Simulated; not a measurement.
# BaSm2CoO5, a composed functional: a self-consistent calculation at fixed positions

Program: an electronic-structure code (development build), plane waves with its own PAW datasets. The cell is strained, with displaced atoms. It was generated, and needn't be a real material.

## Input

Lengths are in Å, energies in eV and positions fractional. Keys for the starting density, mixing and convergence are left out.

```yaml
crystal:
  lattice:
    - [0.011185, 5.942623, 0.046043]
    - [3.662072, 0.007177, -0.006183]
    - [1.846179, 2.929259, -5.987219]
  atoms:
    - { symbol: Ba, position: [0.998867, 0.989533, 0.001976] }
    - { symbol: Sm, position: [0.713296, 0.186738, 0.588068] }
    - { symbol: Sm, position: [0.297023, 0.805394, 0.40203] }
    - { symbol: Co, position: [0.50664, 0.488849, 0.996332] }
    - { symbol: O, position: [0.494501, 0.006792, 0.990126] }
    - { symbol: O, position: [0.113665, 0.369008, 0.289295] }
    - { symbol: O, position: [0.600352, 0.369506, 0.289865] }
    - { symbol: O, position: [0.869515, 0.643205, 0.721] }
    - { symbol: O, position: [0.394513, 0.635117, 0.710408] }
kpoints:
  mp_grid: { grid: [4, 5, 3], shift: [0.0, 0.0, 0.0] }
magnetization:
  spin_polarized: false
scf:
  occupations: { method: tetrahedron }
  lower_state_search: "off"
hamiltonian:
  pseudopotentials: { kind: paw }
  xc:
    exchange: { pbe: { weight: 1.0, kappa: 1.277, mu: 0.1378 } }
    correlation: lyp
basis:
  ecutwfc: 420
```

## Result

- Free energy: -30064.6419 eV per cell, -3340.5158 eV per atom (its zero depends on the PAW datasets)
- Valence electrons: 89
- k-points at the start of the run: 31
- Spin: not polarised

Electrons near each atom are the smooth valence density's integral over a sphere (radii in Å: Ba 1.40, Sm 1.40, Co 1.39, O 0.95). The spheres may overlap, only waves up to 11 Å⁻¹ are summed, and the values aren't ionic charges.

| Atom | Electrons |
|---|---|
| Ba 1 | 7.35 |
| Sm 2 | 13.80 |
| Sm 3 | 13.77 |
| Co 4 | 17.22 |
| O 5 | 5.76 |
| O 6 | 5.62 |
| O 7 | 5.61 |
| O 8 | 5.62 |
| O 9 | 5.60 |

Long-wave Fourier components of the smooth valence density, as its integral over the cell times exp(-iG·r), in electrons:

| h k l | d, Å | Re | Im |
|---|---|---|---|
| 0 0 1 | 6.007 | 1.15 | 0.02 |
| 1 0 0 | 5.359 | -21.5 | 0.97 |
| 1 0 1 | 5.294 | -22.5 | -0.35 |
| 0 1 1 | 3.506 | -11.3 | -0.17 |
| 0 1 0 | 3.500 | -9.95 | -0.34 |
| 1 0 -1 | 3.345 | 1.86 | 0.53 |
| 1 0 2 | 3.297 | 1.63 | -0.31 |
| 1 1 1 | 3.123 | -5.75 | 0.19 |
| 1 -1 0 | 3.112 | -4.85 | -0.91 |
| 0 0 2 | 3.003 | 11.1 | 2.02 |
| 2 0 1 | 2.971 | 19.5 | -1.68 |
| 1 1 0 | 2.777 | 23.6 | 0.38 |
| 1 -1 -1 | 2.776 | 24.6 | -3.87 |
| 1 1 2 | 2.765 | 24.4 | 0.87 |

This state isn't known to be the ground state.
